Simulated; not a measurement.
# Ni2TiSn, r2SCAN +U: a self-consistent calculation at fixed positions

Program: an electronic-structure code (development build), plane waves with its own PAW datasets. The cell is a slab in vacuum. It was generated, and needn't be a real material.

## Input

Lengths are in Å, energies in eV and positions fractional. Keys for the starting density, mixing and convergence are left out.

```yaml
crystal:
  lattice:
    - [4.382889, 0.0, 0.0]
    - [-2.164126, -3.78958, 0.0]
    - [0.0, 0.0, 19.58033428]
  atoms:
    - { symbol: Ni, position: [0.436903, 0.517583, 0.56589097], spin: 2.0 }
    - { symbol: Ni, position: [0.101685, 0.885711, 0.47916712], spin: 2.0 }
    - { symbol: Ti, position: [0.469575, 0.536168, 0.43410903], spin: 1.0 }
    - { symbol: Sn, position: [0.7883, 0.196833, 0.52055357] }
kpoints:
  mp_grid: { grid: [5, 5, 1], shift: [0.0, 0.5, 0.0] }
magnetization:
  spin_polarized: true
scf:
  occupations: { method: fermi_dirac }
hamiltonian:
  pseudopotentials: { kind: paw }
  xc: r2scan
  hubbard:
    projectors: all-electron-ortho-atomic
    sites: [{ species: Ti, l: d, u_eff: 6.19 }]
efield:
  axis: 3
  dipole_correction: true
basis:
  ecutwfc: 500
```

## Result

- Free energy: -20227.9396 eV per cell, -5056.9849 eV per atom (its zero depends on the PAW datasets)
- Energy extrapolated to zero smearing: -20227.8921 eV per cell
- Valence electrons: 62
- k-points at the start of the run: 13
- Spin: collinear
- Total spin moment of the cell: about 2.2 μB

Electrons near each atom are the smooth valence density's integral over a sphere (radii in Å: Ni 1.38, Ti 1.40, Sn 1.40). The spheres may overlap, only waves up to 11 Å⁻¹ are summed, and the values aren't ionic charges. The spin moments are the program's own, from other spheres that don't overlap.

| Atom | Electrons | Spin moment, μB |
|---|---|---|
| Ni 1 | 17.34 | 0.26 |
| Ni 2 | 17.64 | -0.07 |
| Ti 3 | 10.57 | 1.54 |
| Sn 4 | 12.40 | -0.01 |

Eigenvalues of the Hubbard occupation matrices (spin up; spin down):

- Ti 3 3d: 0.05 0.06 0.08 0.96 0.98; 0.04 0.05 0.05 0.05 0.06

Long-wave Fourier components of the smooth valence density, as the integral over the cell of the density times exp(-iG·r), in electrons:

| h k l | d, Å | Re | Im |
|---|---|---|---|
| 0 0 1 | 19.580 | -58.6 | 1.90 |
| 0 0 2 | 9.790 | 49.1 | -3.42 |
| 0 0 3 | 6.527 | -35.9 | 4.18 |
| 0 0 4 | 4.895 | 21.6 | -3.86 |
| 0 0 5 | 3.916 | -8.73 | 2.40 |
| 1 0 0 | 3.806 | -7.58 | -6.90 |
| 0 1 0 | 3.790 | -8.46 | 4.27 |
| 1 -1 0 | 3.782 | 15.8 | 1.17 |
| 1 0 1 | 3.736 | 5.14 | 2.77 |
| 1 0 -1 | 3.736 | 6.53 | 9.82 |
| 0 1 1 | 3.720 | 9.19 | -7.74 |
| 0 1 -1 | 3.720 | 4.08 | -0.22 |
| 1 -1 1 | 3.714 | -18.2 | 0.36 |
| 1 -1 -1 | 3.714 | -9.92 | -1.05 |

This state isn't known to be the ground state.
